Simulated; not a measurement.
# B4Tm2, PBE: a self-consistent calculation at fixed positions

Program: an electronic-structure code (development build), plane waves with its own PAW datasets. The cell matches entry 1510846 of the Crystallography Open Database, at 1.004 times its volume per atom.

## Input

Lengths are in Å, energies in eV and positions fractional. Keys for the starting density, mixing and convergence are left out.

```yaml
crystal:
  lattice:
    - [3.26184316, 0.0, 0.0]
    - [-1.63092158, 2.82483449, 0.0]
    - [0.0, 0.0, 7.50505319]
  atoms:
    - { symbol: B, position: [0.3333, 0.6667, 0.25] }
    - { symbol: B, position: [0.3333, 0.6667, 0.75] }
    - { symbol: B, position: [0.6666, 0.3333, 0.25] }
    - { symbol: B, position: [0.6666, 0.3333, 0.75] }
    - { symbol: Tm, position: [0.0, 0.0, 0.0], spin: 2.0 }
    - { symbol: Tm, position: [0.0, 0.0, 0.5], spin: 2.0 }
kpoints:
  mp_grid: { grid: [6, 6, 3], shift: [0.0, 0.0, 0.0] }
magnetization:
  spin_polarized: true
scf:
  occupations: { method: fermi_dirac, width: 0.0418 }
hamiltonian:
  pseudopotentials: { kind: paw }
  xc: pbe
basis:
  ecutwfc: 420
```

## Result

- Free energy: -26449.3868 eV per cell, -4408.2311 eV per atom (its zero depends on the PAW datasets)
- Energy extrapolated to zero smearing: -26449.3430 eV per cell
- Valence electrons: 58
- k-points at the start of the run: 56 (the crystal's symmetry wasn't imposed)
- Spin: collinear
- Total spin moment of the cell: about 3.1 μB

Electrons near each atom are the smooth valence density's integral over a sphere (radii in Å: B 1.15, Tm 1.40). The spheres may overlap, only waves up to 11 Å⁻¹ are summed, and the values aren't ionic charges. The spin moments are the program's own, from other spheres that don't overlap.

| Atom | Electrons | Spin moment, μB |
|---|---|---|
| B 1 | 2.97 | 0.00 |
| B 2 | 2.96 | 0.01 |
| B 3 | 2.96 | 0.01 |
| B 4 | 2.97 | 0.00 |
| Tm 5 | 21.13 | 1.58 |
| Tm 6 | 21.13 | 1.58 |

Long-wave Fourier components of the smooth valence density, as its integral over the cell times exp(-iG·r), in electrons:

| h k l | d, Å | Re | Im |
|---|---|---|---|
| 0 0 2 | 3.752 | 27.8 | 0.00 |
| 1 0 0 | 2.825 | 27.7 | 0.00 |
| 1 -1 0 | 2.825 | 27.7 | 0.00 |
| 0 1 0 | 2.825 | 27.7 | 0.00 |
| 1 0 2 | 2.257 | 27.2 | 0.00 |
| 1 0 -2 | 2.257 | 27.2 | 0.00 |
| 1 -1 2 | 2.257 | 27.2 | 0.00 |
| 1 -1 -2 | 2.257 | 27.2 | 0.00 |
| 0 1 2 | 2.257 | 27.2 | 0.00 |
| 0 1 -2 | 2.257 | 27.2 | 0.00 |
| 0 0 4 | 1.876 | 22.8 | 0.00 |
| 2 -1 0 | 1.631 | 18.6 | 0.00 |
| 1 1 0 | 1.631 | 18.5 | 0.00 |
| 1 -2 0 | 1.631 | 18.5 | 0.00 |

This state isn't known to be the ground state. An open f shell has many self-consistent states, and a run often ends in a higher one.
